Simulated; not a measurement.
# Os2Be6, a composed functional: a self-consistent calculation at fixed positions

Program: an electronic-structure code (development build), plane waves with its own PAW datasets. The cell is a known structure type with other elements put in, then strained and with its atoms displaced. It was generated, and needn't be a real material.

## Input

Lengths are in Å, energies in eV and positions fractional. Keys for the starting density, mixing and convergence are left out.

```yaml
crystal:
  lattice:
    - [4.266651, 0.0162, -0.003995]
    - [0.0162, 4.313969, -0.043182]
    - [-0.003995, -0.043182, 4.364039]
  atoms:
    - { symbol: Os, position: [0.01355, 0.96766, 0.982847] }
    - { symbol: Os, position: [0.493971, 0.484235, 0.489882] }
    - { symbol: Be, position: [0.224135, 0.002901, 0.442617] }
    - { symbol: Be, position: [0.519727, 0.749318, 0.009152] }
    - { symbol: Be, position: [0.778233, 0.980348, 0.50661] }
    - { symbol: Be, position: [0.48791, 0.249009, 0.053] }
    - { symbol: Be, position: [0.97528, 0.503173, 0.77164] }
    - { symbol: Be, position: [0.962104, 0.518875, 0.24113] }
kpoints:
  mp_grid: { grid: [4, 4, 4], shift: [0.5, 0.5, 0.5] }
magnetization:
  spin_polarized: false
scf:
  occupations: { method: methfessel_paxton, width: 0.0115 }
  lower_state_search: "off"
hamiltonian:
  pseudopotentials: { kind: paw }
  xc: { exchange: r2scan, correlation: pbe }
basis:
  ecutwfc: 500
```

## Result

- Free energy: -23348.9779 eV per cell, -2918.6222 eV per atom (its zero depends on the PAW datasets)
- Energy extrapolated to zero smearing: -23348.9780 eV per cell
- Valence electrons: 44
- k-points at the start of the run: 32
- Spin: not polarised

Electrons near each atom are the smooth valence density's integral over a sphere (radii in Å: Os 1.40, Be 1.31). The spheres may overlap, only waves up to 11 Å⁻¹ are summed, and the values aren't ionic charges.

| Atom | Electrons |
|---|---|
| Os 1 | 15.29 |
| Os 2 | 15.18 |
| Be 3 | 2.50 |
| Be 4 | 2.42 |
| Be 5 | 2.35 |
| Be 6 | 2.49 |
| Be 7 | 2.44 |
| Be 8 | 2.47 |

Long-wave Fourier components of the smooth valence density, as its integral over the cell times exp(-iG·r), in electrons:

| h k l | d, Å | Re | Im |
|---|---|---|---|
| 0 0 1 | 4.363 | 0.20 | -0.37 |
| 0 1 0 | 4.313 | -0.19 | 1.55 |
| 1 0 0 | 4.267 | 0.34 | -0.94 |
| 0 1 -1 | 3.099 | 17.6 | 1.46 |
| 1 0 -1 | 3.053 | 17.4 | -2.33 |
| 1 0 1 | 3.048 | 17.1 | 1.43 |
| 1 1 0 | 3.045 | 17.3 | 2.23 |
| 0 1 1 | 3.037 | 16.5 | 4.22 |
| 1 -1 0 | 3.022 | 17.4 | -3.71 |
| 1 1 -1 | 2.515 | -0.20 | -0.37 |
| 1 -1 1 | 2.499 | -0.67 | -1.48 |
| 1 1 1 | 2.479 | -0.34 | 0.12 |
| 1 -1 -1 | 2.470 | -0.39 | -1.74 |
| 0 0 2 | 2.182 | 11.8 | 2.03 |

This state isn't known to be the ground state.
